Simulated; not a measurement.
# Au2Sr2Sb2, HSE06: a self-consistent calculation at fixed positions

Program: an electronic-structure code (development build), plane waves with its own PAW datasets. The cell is strained, with displaced atoms. It was generated, and needn't be a real material.

## Input

Lengths are in Å, energies in eV and positions fractional. Keys for the starting density, mixing and convergence are left out.

```yaml
crystal:
  lattice:
    - [2.232904, 3.897519, 0.039337]
    - [-2.335004, 3.956466, 0.027127]
    - [0.022727, 0.071424, 8.308302]
  atoms:
    - { symbol: Au, position: [0.998734, 0.014451, 0.002933] }
    - { symbol: Au, position: [0.006807, 0.996396, 0.492629] }
    - { symbol: Sr, position: [0.332262, 0.326234, 0.247663] }
    - { symbol: Sr, position: [0.659118, 0.665633, 0.750569] }
    - { symbol: Sb, position: [0.354984, 0.322921, 0.745887] }
    - { symbol: Sb, position: [0.66031, 0.686247, 0.248699] }
kpoints:
  mp_grid: { grid: [3, 3, 1], shift: [0, 0, 0] }
magnetization:
  spin_polarized: false
scf:
  occupations: { method: fermi_dirac }
hamiltonian:
  pseudopotentials: { kind: paw }
  xc: hse06
basis:
  ecutwfc: 420
```

## Result

The hybrid ran on the mesh above. Its free energy and density were then corrected to a 5×5×2 mesh, by adding the change that a PBE run showed between the two meshes.

- Free energy: -46372.0821 eV per cell, -7728.6804 eV per atom (its zero depends on the PAW datasets)
- Valence electrons: 88
- k-points at the start of the run: 5
- Spin: not polarised

Electrons near each atom are the smooth valence density's integral over a sphere (radii in Å: Au 1.40, Sr 1.40, Sb 1.40). The spheres may overlap, only waves up to 11 Å⁻¹ are summed, and the values aren't ionic charges.

| Atom | Electrons |
|---|---|
| Au 1 | 17.75 |
| Au 2 | 17.74 |
| Sr 3 | 8.45 |
| Sr 4 | 8.44 |
| Sb 5 | 13.35 |
| Sb 6 | 13.35 |

Long-wave Fourier components of the smooth valence density, as the integral over the cell of the density times exp(-iG·r), in electrons:

| h k l | d, Å | Re | Im |
|---|---|---|---|
| 0 0 1 | 8.307 | -0.07 | -1.15 |
| 0 0 2 | 4.154 | -5.89 | -0.08 |
| 0 1 0 | 3.993 | 13.7 | -0.88 |
| 1 1 0 | 3.926 | 11.6 | -0.95 |
| 1 0 0 | 3.904 | 9.87 | -0.08 |
| 0 1 1 | 3.604 | 8.71 | -2.94 |
| 0 1 -1 | 3.594 | -8.70 | 0.38 |
| 1 1 1 | 3.573 | -7.89 | -0.10 |
| 1 0 1 | 3.551 | 7.15 | -1.02 |
| 1 1 -1 | 3.526 | 7.83 | -2.07 |
| 1 0 -1 | 3.515 | -6.97 | 2.80 |
| 0 1 2 | 2.884 | 33.5 | 0.03 |
| 1 1 2 | 2.878 | 35.9 | -0.63 |
| 0 1 -2 | 2.873 | 34.3 | -1.80 |

This state isn't known to be the ground state.
